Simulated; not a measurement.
# La4Ni2F8, a composed functional: a self-consistent calculation at fixed positions

Program: an electronic-structure code (development build), plane waves with its own PAW datasets. The cell is a known structure type with other elements put in, at an estimated volume. It was generated, and needn't be a real material.

## Input

Lengths are in Å, energies in eV and positions fractional. Keys for the starting density, mixing and convergence are left out.

```yaml
crystal:
  lattice:
    - [-5.630896, 0.0, 0.0]
    - [0.0, -5.666877, 0.0]
    - [2.815448, 0.0, 6.474943]
  atoms:
    - { symbol: La, position: [0.3657, 0.012, 0.7314] }
    - { symbol: La, position: [0.8657, 0.488, 0.7314] }
    - { symbol: La, position: [0.6343, 0.988, 0.2686] }
    - { symbol: La, position: [0.1343, 0.512, 0.2686] }
    - { symbol: Ni, position: [0.0, 0.0, 0.0] }
    - { symbol: Ni, position: [0.5, 0.5, 0.0] }
    - { symbol: F, position: [0.734, 0.75, 0.968] }
    - { symbol: F, position: [0.766, 0.25, 0.032] }
    - { symbol: F, position: [0.266, 0.25, 0.032] }
    - { symbol: F, position: [0.234, 0.75, 0.968] }
    - { symbol: F, position: [0.179, 0.947, 0.358] }
    - { symbol: F, position: [0.679, 0.553, 0.358] }
    - { symbol: F, position: [0.821, 0.053, 0.642] }
    - { symbol: F, position: [0.321, 0.447, 0.642] }
kpoints:
  mp_grid: { grid: [4, 3, 3], shift: [0.0, 0.0, 0.5] }
magnetization:
  spin_polarized: false
scf:
  occupations: { method: fermi_dirac }
  lower_state_search: "off"
hamiltonian:
  pseudopotentials: { kind: paw }
  xc: { exchange: rpbe, correlation: vwn5 }
basis:
  ecutwfc: 420
```

## Result

- Free energy: -43616.7904 eV per cell, -3115.4850 eV per atom (its zero depends on the PAW datasets)
- Energy extrapolated to zero smearing: -43616.5648 eV per cell
- Valence electrons: 136
- k-points at the start of the run: 14
- Spin: not polarised

Electrons near each atom are the smooth valence density's integral over a sphere (radii in Å: La 1.40, Ni 1.38, F 0.96). The spheres may overlap, only waves up to 11 Å⁻¹ are summed, and the values aren't ionic charges.

| Atom | Electrons |
|---|---|
| La 1 | 8.34 |
| La 2 | 8.34 |
| La 3 | 8.34 |
| La 4 | 8.34 |
| Ni 5 | 17.91 |
| Ni 6 | 17.91 |
| F 7 | 6.81 |
| F 8 | 6.81 |
| F 9 | 6.81 |
| F 10 | 6.81 |
| F 11 | 6.74 |
| F 12 | 6.74 |
| F 13 | 6.74 |
| F 14 | 6.74 |

Long-wave Fourier components of the smooth valence density, as its integral over the cell times exp(-iG·r), in electrons:

| h k l | d, Å | Re | Im |
|---|---|---|---|
| 0 0 1 | 6.475 | 38.9 | 0.00 |
| 0 1 1 | 4.264 | 3.26 | 0.00 |
| 0 1 -1 | 4.264 | -3.26 | 0.00 |
| 1 1 0 | 3.817 | 24.9 | 0.00 |
| 1 1 -1 | 3.817 | 24.9 | 0.00 |
| 1 -1 0 | 3.817 | 24.9 | 0.00 |
| 1 -1 -1 | 3.817 | 24.9 | 0.00 |
| 0 0 2 | 3.237 | 26.3 | 0.00 |
| 1 1 1 | 2.932 | 20.1 | 0.00 |
| 1 1 -2 | 2.932 | 20.1 | 0.00 |
| 1 -1 1 | 2.932 | 20.1 | 0.00 |
| 1 -1 -2 | 2.932 | 20.1 | 0.00 |
| 0 2 0 | 2.833 | 37.1 | 0.00 |
| 2 0 -1 | 2.815 | 41.6 | 0.00 |

This state isn't known to be the ground state.
